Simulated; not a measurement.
# TlS3Cr, r2SCAN: a self-consistent calculation at fixed positions

Program: an electronic-structure code (development build), plane waves with its own PAW datasets. The cell is a crystal's, with a point defect. It was generated, and needn't be a real material.

## Input

Lengths are in Å, energies in eV and positions fractional. Keys for the starting density, mixing and convergence are left out.

```yaml
crystal:
  lattice:
    - [3.90608, -0.034724, 0.025895]
    - [-1.983112, 3.289866, -0.049097]
    - [-1.909587, 1.021986, 7.919259]
  atoms:
    - { symbol: Tl, position: [0.182747, 0.828395, 0.504295] }
    - { symbol: S, position: [0.430876, 0.642392, 0.176792] }
    - { symbol: Cr, position: [0.951154, 0.931739, 0.010493] }
    - { symbol: S, position: [0.623277, 0.419173, 0.825536] }
    - { symbol: S, position: [0.664963, 0.223335, 0.15241] }
kpoints:
  mp_grid: { grid: [6, 6, 3], shift: [0.5, 0.5, 0.0] }
magnetization:
  spin_polarized: false
scf:
  occupations: { method: fermi_dirac }
  lower_state_search: "off"
hamiltonian:
  pseudopotentials: { kind: paw }
  xc: r2scan
basis:
  ecutwfc: 500
```

## Result

- Free energy: -17555.9592 eV per cell, -3511.1918 eV per atom (its zero depends on the PAW datasets)
- Energy extrapolated to zero smearing: -17555.8988 eV per cell
- Valence electrons: 45
- k-points at the start of the run: 54
- Spin: not polarised

Electrons near each atom are the smooth valence density's integral over a sphere (radii in Å: Tl 1.40, S 1.32, Cr 1.40). The spheres may overlap, only waves up to 11 Å⁻¹ are summed, and the values aren't ionic charges.

| Atom | Electrons |
|---|---|
| Tl 1 | 11.14 |
| S 2 | 5.91 |
| Cr 3 | 13.39 |
| S 4 | 5.25 |
| S 5 | 5.96 |

Long-wave Fourier components of the smooth valence density, as its integral over the cell times exp(-iG·r), in electrons:

| h k l | d, Å | Re | Im |
|---|---|---|---|
| 0 0 1 | 7.942 | 9.26 | -4.82 |
| 0 0 2 | 3.971 | 13.7 | -5.18 |
| 1 -1 -1 | 3.336 | 9.19 | 2.52 |
| 1 0 0 | 3.295 | 6.15 | -0.44 |
| 1 -1 0 | 3.271 | 4.05 | -8.26 |
| 0 1 0 | 3.251 | 8.48 | 8.71 |
| 1 0 -1 | 3.205 | 3.80 | 10.4 |
| 0 1 1 | 3.137 | 4.70 | -5.10 |
| 1 -1 -2 | 2.912 | 2.40 | -7.39 |
| 1 0 1 | 2.905 | 3.10 | 11.3 |
| 0 1 -1 | 2.894 | 2.79 | -1.69 |
| 1 -1 1 | 2.787 | 15.3 | 4.61 |
| 1 0 -2 | 2.728 | 13.3 | -4.07 |
| 0 1 2 | 2.670 | 13.3 | 7.24 |

This state isn't known to be the ground state.
